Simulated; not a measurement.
# Os2I4Hg, r2SCAN: a self-consistent calculation at fixed positions

Program: an electronic-structure code (development build), plane waves with its own PAW datasets. The cell is a crystal's, with a point defect. It was generated, and needn't be a real material.

## Input

Lengths are in Å, energies in eV and positions fractional. Keys for the starting density, mixing and convergence are left out.

```yaml
crystal:
  lattice:
    - [0.026198, 6.2534, 0.001872]
    - [6.29239, 0.026198, -0.036643]
    - [3.195934, 3.137927, -6.326631]
  atoms:
    - { symbol: Os, position: [0.99555, 0.003724, 0.007271] }
    - { symbol: Os, position: [0.50173, 0.51902, 0.982385] }
    - { symbol: I, position: [0.368715, 0.376257, 0.725522] }
    - { symbol: I, position: [0.59712, 0.127759, 0.282935] }
    - { symbol: I, position: [0.929528, 0.860864, 0.728192] }
    - { symbol: I, position: [0.132063, 0.638163, 0.24886] }
    - { symbol: Hg, position: [0.753849, 0.276297, 0.479421] }
kpoints:
  mp_grid: { grid: [3, 3, 3], shift: [0.0, 0.5, 0.5] }
magnetization:
  spin_polarized: false
scf:
  occupations: { method: gaussian, width: 0.0824 }
  lower_state_search: "off"
hamiltonian:
  pseudopotentials: { kind: paw }
  xc: r2scan
total_charge: -2
basis:
  ecutwfc: 500
```

## Result

- Free energy: -66709.0497 eV per cell, -9529.8642 eV per atom (its zero depends on the PAW datasets)
- Energy extrapolated to zero smearing: -66709.0376 eV per cell
- Valence electrons: 122
- k-points at the start of the run: 14
- Spin: not polarised

Electrons near each atom are the smooth valence density's integral over a sphere (radii in Å: Os 1.40, I 1.40, Hg 1.40). The spheres may overlap, only waves up to 11 Å⁻¹ are summed, and the values aren't ionic charges.

| Atom | Electrons |
|---|---|
| Os 1 | 14.71 |
| Os 2 | 14.65 |
| I 3 | 15.20 |
| I 4 | 15.21 |
| I 5 | 15.14 |
| I 6 | 15.21 |
| Hg 7 | 18.88 |

Long-wave Fourier components of the smooth valence density, as its integral over the cell times exp(-iG·r), in electrons:

| h k l | d, Å | Re | Im |
|---|---|---|---|
| 0 0 1 | 6.309 | 3.24 | -1.32 |
| 0 1 1 | 5.657 | -1.35 | 17.2 |
| 0 1 0 | 5.605 | -3.02 | -14.1 |
| 1 0 0 | 5.604 | 1.56 | 11.0 |
| 1 0 1 | 5.601 | 5.81 | -14.6 |
| 1 1 1 | 4.454 | 8.84 | -2.87 |
| 1 -1 0 | 4.417 | 7.72 | -8.07 |
| 1 1 2 | 3.652 | 35.9 | -44.5 |
| 1 -1 -1 | 3.633 | 33.3 | -42.5 |
| 1 1 0 | 3.625 | 37.8 | 41.7 |
| 1 -1 1 | 3.604 | 35.7 | 51.6 |
| 0 1 2 | 3.516 | 5.47 | -14.4 |
| 1 0 -1 | 3.491 | -1.79 | -16.6 |
| 1 0 2 | 3.489 | -8.63 | 12.1 |

This state isn't known to be the ground state.
